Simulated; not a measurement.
# Ce2H2Ge2Zn2, PBE +U: a self-consistent calculation at fixed positions

Program: an electronic-structure code (development build), plane waves with its own PAW datasets. The cell is a known structure type with other elements put in, at an estimated volume. It was generated, and needn't be a real material.

## Input

Lengths are in Å, energies in eV and positions fractional. Keys for the starting density, mixing and convergence are left out.

```yaml
crystal:
  lattice:
    - [4.16513675, 0.0, 0.0]
    - [0.0, 4.16513675, 0.0]
    - [0.0, 0.0, 7.97458819]
  atoms:
    - { symbol: Ce, position: [0.25, 0.25, 0.6709] }
    - { symbol: Ce, position: [0.75, 0.75, 0.3291] }
    - { symbol: H, position: [0.25, 0.75, 0.5] }
    - { symbol: H, position: [0.75, 0.25, 0.5] }
    - { symbol: Ge, position: [0.25, 0.25, 0.1643] }
    - { symbol: Ge, position: [0.75, 0.75, 0.8357] }
    - { symbol: Zn, position: [0.75, 0.25, 0.0] }
    - { symbol: Zn, position: [0.25, 0.75, 0.0] }
kpoints:
  mp_grid: { grid: [4, 4, 3], shift: [0.5, 0.5, 0.5] }
magnetization:
  spin_polarized: true
scf:
  occupations: { method: fermi_dirac }
hamiltonian:
  pseudopotentials: { kind: paw }
  xc: pbe
  hubbard:
    projectors: all-electron-ortho-atomic
    sites: [{ species: Ce, l: f, u_eff: 7.05 }]
basis:
  ecutwfc: 420
```

## Result

- Free energy: -28413.5795 eV per cell, -3551.6974 eV per atom (its zero depends on the PAW datasets)
- Energy extrapolated to zero smearing: -28413.5594 eV per cell
- Valence electrons: 78
- k-points at the start of the run: 24 (the crystal's symmetry wasn't imposed)
- Spin: collinear
- Total spin moment of the cell: about 2.0 μB

Electrons near each atom are the smooth valence density's integral over a sphere (radii in Å: Ce 1.40, H 0.66, Ge 1.40, Zn 1.40). The spheres may overlap, only waves up to 11 Å⁻¹ are summed, and the values aren't ionic charges. The spin moments are the program's own, from other spheres that don't overlap.

| Atom | Electrons | Spin moment, μB |
|---|---|---|
| Ce 1 | 9.23 | 0.95 |
| Ce 2 | 9.23 | 0.95 |
| H 3 | 0.65 | 0.00 |
| H 4 | 0.65 | 0.00 |
| Ge 5 | 13.18 | -0.01 |
| Ge 6 | 13.18 | -0.01 |
| Zn 7 | 11.60 | 0.00 |
| Zn 8 | 11.60 | 0.00 |

Long-wave Fourier components of the smooth valence density, as its integral over the cell times exp(-iG·r), in electrons:

| h k l | d, Å | Re | Im |
|---|---|---|---|
| 0 0 1 | 7.975 | 24.4 | 0.00 |
| 0 0 2 | 3.987 | 2.92 | 0.00 |
| 0 1 1 | 3.692 | -7.85 | 0.00 |
| 0 1 -1 | 3.692 | 7.85 | 0.00 |
| 1 0 1 | 3.692 | -7.85 | 0.00 |
| 1 0 -1 | 3.692 | 7.85 | 0.00 |
| 1 1 0 | 2.945 | -9.75 | 0.00 |
| 1 -1 0 | 2.945 | 9.78 | 0.00 |
| 0 1 2 | 2.880 | -23.7 | 0.00 |
| 0 1 -2 | 2.880 | 23.7 | 0.00 |
| 1 0 2 | 2.880 | -23.7 | 0.00 |
| 1 0 -2 | 2.880 | 23.7 | 0.00 |
| 1 1 1 | 2.763 | 8.96 | 0.00 |
| 1 1 -1 | 2.763 | 8.96 | 0.00 |

This state isn't known to be the ground state. An open f shell has many self-consistent states, and a run often ends in a higher one.
